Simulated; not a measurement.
# NCo3Si2, ωPBEh: a self-consistent calculation at fixed positions

Program: an electronic-structure code (development build), plane waves with its own PAW datasets. The cell is a known structure type with other elements put in, at an estimated volume. It was generated, and needn't be a real material.

## Input

Lengths are in Å, energies in eV and positions fractional. Keys for the starting density, mixing and convergence are left out.

```yaml
crystal:
  lattice:
    - [5.03621627, 0.0, 0.0]
    - [-2.51810863, 4.3614935, 0.0]
    - [0.0, 0.0, 3.06664289]
  atoms:
    - { symbol: "N", position: [0.0, 0.0, 0.0] }
    - { symbol: Co, position: [0.5, 0.0, 0.5], spin: 3.0 }
    - { symbol: Co, position: [0.5, 0.5, 0.5], spin: 3.0 }
    - { symbol: Co, position: [0.0, 0.5, 0.5], spin: 3.0 }
    - { symbol: Si, position: [0.3333, 0.6667, 0.0] }
    - { symbol: Si, position: [0.6666, 0.3333, 0.0] }
kpoints:
  mp_grid: { grid: [4, 4, 6], shift: [0, 0, 0] }
magnetization:
  spin_polarized: true
scf:
  occupations: { method: fermi_dirac }
hamiltonian:
  pseudopotentials: { kind: paw }
  xc: wpbeh
total_charge: 1
basis:
  ecutwfc: 420
```

## Result

- Free energy: -17038.9015 eV per cell, -2839.8169 eV per atom (its zero depends on the PAW datasets)
- Energy extrapolated to zero smearing: -17038.8877 eV per cell
- Valence electrons: 63
- k-points at the start of the run: 28
- Spin: collinear
- Total spin moment of the cell: about 2.9 μB

Electrons near each atom are the smooth valence density's integral over a sphere (radii in Å: N 1.02, Co 1.39, Si 1.40). The spheres may overlap, only waves up to 11 Å⁻¹ are summed, and the values aren't ionic charges. The spin moments are the program's own, from other spheres that don't overlap.

| Atom | Electrons | Spin moment, μB |
|---|---|---|
| N 1 | 4.15 | -1.85 |
| Co 2 | 17.42 | 1.49 |
| Co 3 | 17.42 | 1.49 |
| Co 4 | 17.42 | 1.49 |
| Si 5 | 4.84 | -0.03 |
| Si 6 | 4.84 | -0.03 |

Long-wave Fourier components of the smooth valence density, as its integral over the cell times exp(-iG·r), in electrons:

| h k l | d, Å | Re | Im |
|---|---|---|---|
| 0 1 0 | 4.362 | -12.7 | 0.00 |
| 1 0 0 | 4.362 | -12.7 | 0.00 |
| 1 -1 0 | 4.362 | -12.7 | 0.00 |
| 0 0 1 | 3.067 | -32.5 | 0.00 |
| 1 1 0 | 2.518 | -7.38 | 0.00 |
| 1 -2 0 | 2.518 | -7.38 | 0.00 |
| 2 -1 0 | 2.518 | -7.38 | 0.00 |
| 0 1 1 | 2.509 | 13.5 | 0.00 |
| 0 1 -1 | 2.509 | 13.5 | 0.00 |
| 1 0 1 | 2.509 | 13.5 | 0.00 |
| 1 0 -1 | 2.509 | 13.5 | 0.00 |
| 1 -1 1 | 2.509 | 13.5 | 0.00 |
| 1 -1 -1 | 2.509 | 13.5 | 0.00 |
| 0 2 0 | 2.181 | 33.0 | 0.00 |

This state isn't known to be the ground state. A hybrid can settle in a wrong state on a partly filled d or f shell, so these values are doubtful.
